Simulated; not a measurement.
# Rb2P2S6, r2SCAN: a self-consistent calculation at fixed positions

Program: an electronic-structure code (development build), plane waves with its own PAW datasets. The cell is a known structure type with other elements put in, at an estimated volume. It was generated, and needn't be a real material.

## Input

Lengths are in Å, energies in eV and positions fractional. Keys for the starting density, mixing and convergence are left out.

```yaml
crystal:
  lattice:
    - [3.336297, 5.778634, 0.0]
    - [-3.336297, 5.778634, 0.0]
    - [-3.336297, 1.926208, 6.964917]
  atoms:
    - { symbol: Rb, position: [0.3291, 0.3418, 0.9873] }
    - { symbol: Rb, position: [0.67128, 0.65744, 0.01394] }
    - { symbol: P, position: [0.0567, 0.8866, 0.17] }
    - { symbol: P, position: [0.9424, 0.1152, 0.8271] }
    - { symbol: S, position: [0.7651, 0.1362, 0.2603] }
    - { symbol: S, position: [0.0987, 0.5048, 0.2603] }
    - { symbol: S, position: [0.3965, 0.8384, 0.2603] }
    - { symbol: S, position: [0.2303, 0.8648, 0.7413] }
    - { symbol: S, position: [0.9049, 0.489, 0.7413] }
    - { symbol: S, position: [0.6061, 0.1636, 0.7413] }
kpoints:
  mp_grid: { grid: [3, 4, 3], shift: [0.0, 0.0, 0.5] }
magnetization:
  spin_polarized: false
scf:
  occupations: { method: fermi_dirac, width: 0.0191 }
  lower_state_search: "off"
hamiltonian:
  pseudopotentials: { kind: paw }
  xc: r2scan
basis:
  ecutwfc: 500
```

## Result

- Free energy: -13510.3881 eV per cell, -1351.0388 eV per atom (its zero depends on the PAW datasets)
- Energy extrapolated to zero smearing: -13510.3770 eV per cell
- Valence electrons: 64
- k-points at the start of the run: 19
- Spin: not polarised

Electrons near each atom are the smooth valence density's integral over a sphere (radii in Å: Rb 1.40, P 1.39, S 1.32). The spheres may overlap, only waves up to 11 Å⁻¹ are summed, and the values aren't ionic charges.

| Atom | Electrons |
|---|---|
| Rb 1 | 7.62 |
| Rb 2 | 7.61 |
| P 3 | 4.71 |
| P 4 | 4.81 |
| S 5 | 5.21 |
| S 6 | 5.21 |
| S 7 | 5.21 |
| S 8 | 5.24 |
| S 9 | 5.24 |
| S 10 | 5.24 |

Long-wave Fourier components of the smooth valence density, as the integral over the cell of the density times exp(-iG·r), in electrons:

| h k l | d, Å | Re | Im |
|---|---|---|---|
| 0 0 1 | 6.965 | 16.8 | -0.02 |
| 0 1 1 | 5.570 | 1.37 | 0.02 |
| 1 0 0 | 5.570 | 1.36 | 0.02 |
| 1 1 0 | 5.570 | 1.37 | -0.02 |
| 0 1 0 | 5.057 | -0.62 | -0.27 |
| 1 0 -1 | 5.057 | -0.63 | -0.28 |
| 1 1 1 | 5.057 | -0.64 | 0.28 |
| 1 1 -1 | 3.875 | -5.21 | -0.23 |
| 0 1 2 | 3.875 | -5.20 | 0.23 |
| 1 0 1 | 3.875 | -5.21 | 0.23 |
| 0 0 2 | 3.482 | -11.5 | 0.08 |
| 0 1 -1 | 3.386 | -7.85 | -0.02 |
| 1 0 -2 | 3.386 | -7.86 | -0.02 |
| 1 1 2 | 3.386 | -7.85 | 0.02 |

This state isn't known to be the ground state.
